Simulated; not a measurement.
# Mo6Pt2, a composed functional: a self-consistent calculation at fixed positions

Program: an electronic-structure code (development build), plane waves with its own PAW datasets. The cell matches entry 1522788 of the Crystallography Open Database, at 1.011 times its volume per atom.

## Input

Lengths are in Å, energies in eV and positions fractional. Keys for the starting density, mixing and convergence are left out.

```yaml
crystal:
  lattice:
    - [5.005754, 0.0, 0.0]
    - [0.0, 5.005754, 0.0]
    - [0.0, 0.0, 5.005754]
  atoms:
    - { symbol: Mo, position: [0.25, 0.0, 0.5] }
    - { symbol: Mo, position: [0.5, 0.75, 0.0] }
    - { symbol: Mo, position: [0.75, 0.0, 0.5] }
    - { symbol: Mo, position: [0.5, 0.25, 0.0] }
    - { symbol: Mo, position: [0.0, 0.5, 0.75] }
    - { symbol: Mo, position: [0.0, 0.5, 0.25] }
    - { symbol: Pt, position: [0.0, 0.0, 0.0] }
    - { symbol: Pt, position: [0.5, 0.5, 0.5] }
kpoints:
  mp_grid: { grid: [2, 2, 2], shift: [0, 0, 0] }
magnetization:
  spin_polarized: false
scf:
  occupations: { method: fermi_dirac, width: 0.0158 }
hamiltonian:
  pseudopotentials: { kind: paw }
  xc:
    exchange: pbe
    correlation: pbe
    exx: { coeff: 0.389, omega: 0.129 }
basis:
  ecutwfc: 420
```

## Result

The hybrid ran on the mesh above. Its free energy and density were then corrected to a 4×4×4 mesh, by adding the change that a PBE run showed between the two meshes.

- Free energy: -54807.4767 eV per cell, -6850.9346 eV per atom (its zero depends on the PAW datasets)
- Valence electrons: 120
- k-points at the start of the run: 4
- Spin: not polarised

Electrons near each atom are the smooth valence density's integral over a sphere (radii in Å: Mo 1.40, Pt 1.40). The spheres may overlap, only waves up to 11 Å⁻¹ are summed, and the values aren't ionic charges.

| Atom | Electrons |
|---|---|
| Mo 1 | 12.77 |
| Mo 2 | 12.77 |
| Mo 3 | 12.77 |
| Mo 4 | 12.77 |
| Mo 5 | 12.77 |
| Mo 6 | 12.77 |
| Pt 7 | 17.34 |
| Pt 8 | 17.34 |

Long-wave Fourier components of the smooth valence density, as its integral over the cell times exp(-iG·r), in electrons:

| h k l | d, Å | Re | Im |
|---|---|---|---|
| 0 1 1 | 3.540 | 6.93 | 0.00 |
| 0 1 -1 | 3.540 | 6.93 | 0.00 |
| 1 0 1 | 3.540 | 6.93 | 0.00 |
| 1 0 -1 | 3.540 | 6.93 | 0.00 |
| 1 1 0 | 3.540 | 6.93 | 0.00 |
| 1 -1 0 | 3.540 | 6.93 | 0.00 |
| 0 0 2 | 2.503 | 30.2 | 0.00 |
| 0 2 0 | 2.503 | 30.2 | 0.00 |
| 2 0 0 | 2.503 | 30.2 | 0.00 |
| 0 1 2 | 2.239 | 20.6 | 0.00 |
| 0 1 -2 | 2.239 | 20.6 | 0.00 |
| 0 2 1 | 2.239 | -20.6 | 0.00 |
| 0 2 -1 | 2.239 | -20.6 | 0.00 |
| 1 0 2 | 2.239 | -20.6 | 0.00 |

This state isn't known to be the ground state.
